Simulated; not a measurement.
# V2F4, PBE +U: a self-consistent calculation at fixed positions

Program: an electronic-structure code (development build), plane waves with its own PAW datasets. The cell is a known structure type with other elements put in, at an estimated volume. It was generated, and needn't be a real material.

## Input

Lengths are in Å, energies in eV and positions fractional. Keys for the starting density, mixing and convergence are left out.

```yaml
crystal:
  lattice:
    - [2.471815, 4.94363, 2.471815]
    - [2.471815, 0.0, 2.471815]
    - [-2.471815, 0.0, 2.471815]
  atoms:
    - { symbol: V, position: [0.0, 0.0, 0.0], spin: 2.0 }
    - { symbol: V, position: [0.5, 0.0, 0.5], spin: -2.0 }
    - { symbol: F, position: [0.25, 0.25, 0.0] }
    - { symbol: F, position: [0.75, 0.25, 0.5] }
    - { symbol: F, position: [0.25, 0.75, 0.5] }
    - { symbol: F, position: [0.75, 0.75, 0.0] }
kpoints:
  mp_grid: { grid: [4, 6, 5], shift: [0.5, 0.0, 0.0] }
magnetization:
  spin_polarized: true
scf:
  occupations: { method: gaussian, width: 0.1145 }
hamiltonian:
  pseudopotentials: { kind: paw }
  xc: pbe
  hubbard:
    projectors: all-electron-ortho-atomic
    sites: [{ species: V, l: d, u_eff: 2.05 }]
    double_counting: amf
basis:
  ecutwfc: 420
```

## Result

- Free energy: -9061.8231 eV per cell, -1510.3039 eV per atom (its zero depends on the PAW datasets)
- Energy extrapolated to zero smearing: -9061.8231 eV per cell
- Valence electrons: 54
- k-points at the start of the run: 60 (the crystal's symmetry wasn't imposed)
- Spin: collinear
- Total spin moment of the cell: about 0.0 μB

Electrons near each atom are the smooth valence density's integral over a sphere (radii in Å: V 1.40, F 0.96). The spheres may overlap, only waves up to 11 Å⁻¹ are summed, and the values aren't ionic charges. The spin moments are the program's own, from other spheres that don't overlap.

| Atom | Electrons | Spin moment, μB |
|---|---|---|
| V 1 | 12.27 | 0.75 |
| V 2 | 12.27 | -0.75 |
| F 3 | 6.79 | 0.00 |
| F 4 | 6.79 | 0.00 |
| F 5 | 6.79 | 0.00 |
| F 6 | 6.79 | 0.00 |

Long-wave Fourier components of the smooth valence density, as its integral over the cell times exp(-iG·r), in electrons:

| h k l | d, Å | Re | Im |
|---|---|---|---|
| 0 1 0 | 2.854 | 16.2 | 0.00 |
| 1 0 1 | 2.854 | 16.2 | 0.00 |
| 1 0 -1 | 2.854 | 16.2 | 0.00 |
| 2 1 0 | 2.854 | 16.2 | 0.00 |
| 1 1 1 | 2.472 | -4.80 | 0.00 |
| 1 1 -1 | 2.472 | -4.95 | 0.00 |
| 2 0 0 | 2.472 | -4.88 | 0.00 |
| 0 0 2 | 1.748 | 23.3 | 0.00 |
| 1 -1 1 | 1.748 | 23.2 | 0.00 |
| 1 -1 -1 | 1.748 | 23.5 | 0.00 |
| 2 2 0 | 1.748 | 23.3 | 0.00 |
| 3 1 1 | 1.748 | 23.6 | 0.00 |
| 3 1 -1 | 1.748 | 23.2 | 0.00 |
| 0 1 2 | 1.491 | 7.62 | 0.00 |

This state isn't known to be the ground state.
